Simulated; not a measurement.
# Ge3La, a composed functional: a self-consistent calculation at fixed positions

Program: an electronic-structure code (development build), plane waves with its own PAW datasets. The cell is a known structure type with other elements put in, at an estimated volume. It was generated, and needn't be a real material.

## Input

Lengths are in Å, energies in eV and positions fractional. Keys for the starting density, mixing and convergence are left out.

```yaml
crystal:
  lattice:
    - [4.362216, 0.0, 0.0]
    - [0.0, 4.362216, 0.0]
    - [0.0, 0.0, 4.362216]
  atoms:
    - { symbol: Ge, position: [0.0, 0.5, 0.5] }
    - { symbol: Ge, position: [0.5, 0.0, 0.5] }
    - { symbol: Ge, position: [0.5, 0.5, 0.0] }
    - { symbol: La, position: [0.0, 0.0, 0.0] }
kpoints:
  mp_grid: { grid: [4, 4, 4], shift: [0.0, 0.0, 0.0] }
magnetization:
  spin_polarized: false
scf:
  occupations: { method: fermi_dirac }
  lower_state_search: "off"
hamiltonian:
  pseudopotentials: { kind: paw }
  xc:
    exchange: { pbe: { weight: 1.0, kappa: 0.793, mu: 0.2434 } }
    correlation: pbesol
basis:
  ecutwfc: 420
```

## Result

- Free energy: -19221.6068 eV per cell, -4805.4017 eV per atom (its zero depends on the PAW datasets)
- Energy extrapolated to zero smearing: -19221.5537 eV per cell
- Valence electrons: 53
- k-points at the start of the run: 10
- Spin: not polarised

Electrons near each atom are the smooth valence density's integral over a sphere (radii in Å: Ge 1.40, La 1.40). The spheres may overlap, only waves up to 11 Å⁻¹ are summed, and the values aren't ionic charges.

| Atom | Electrons |
|---|---|
| Ge 1 | 12.81 |
| Ge 2 | 12.81 |
| Ge 3 | 12.81 |
| La 4 | 8.38 |

Long-wave Fourier components of the smooth valence density, as the integral over the cell of the density times exp(-iG·r), in electrons:

| h k l | d, Å | Re | Im |
|---|---|---|---|
| 0 0 1 | 4.362 | -4.87 | 0.00 |
| 0 1 0 | 4.362 | -4.87 | 0.00 |
| 1 0 0 | 4.362 | -4.87 | 0.00 |
| 0 1 1 | 3.085 | -5.65 | 0.00 |
| 0 1 -1 | 3.085 | -5.65 | 0.00 |
| 1 0 1 | 3.085 | -5.65 | 0.00 |
| 1 0 -1 | 3.085 | -5.65 | 0.00 |
| 1 1 0 | 3.085 | -5.65 | 0.00 |
| 1 -1 0 | 3.085 | -5.65 | 0.00 |
| 1 1 1 | 2.518 | 28.7 | 0.00 |
| 1 1 -1 | 2.518 | 28.7 | 0.00 |
| 1 -1 1 | 2.518 | 28.7 | 0.00 |
| 1 -1 -1 | 2.518 | 28.7 | 0.00 |
| 0 0 2 | 2.181 | 25.2 | 0.00 |

This state isn't known to be the ground state.
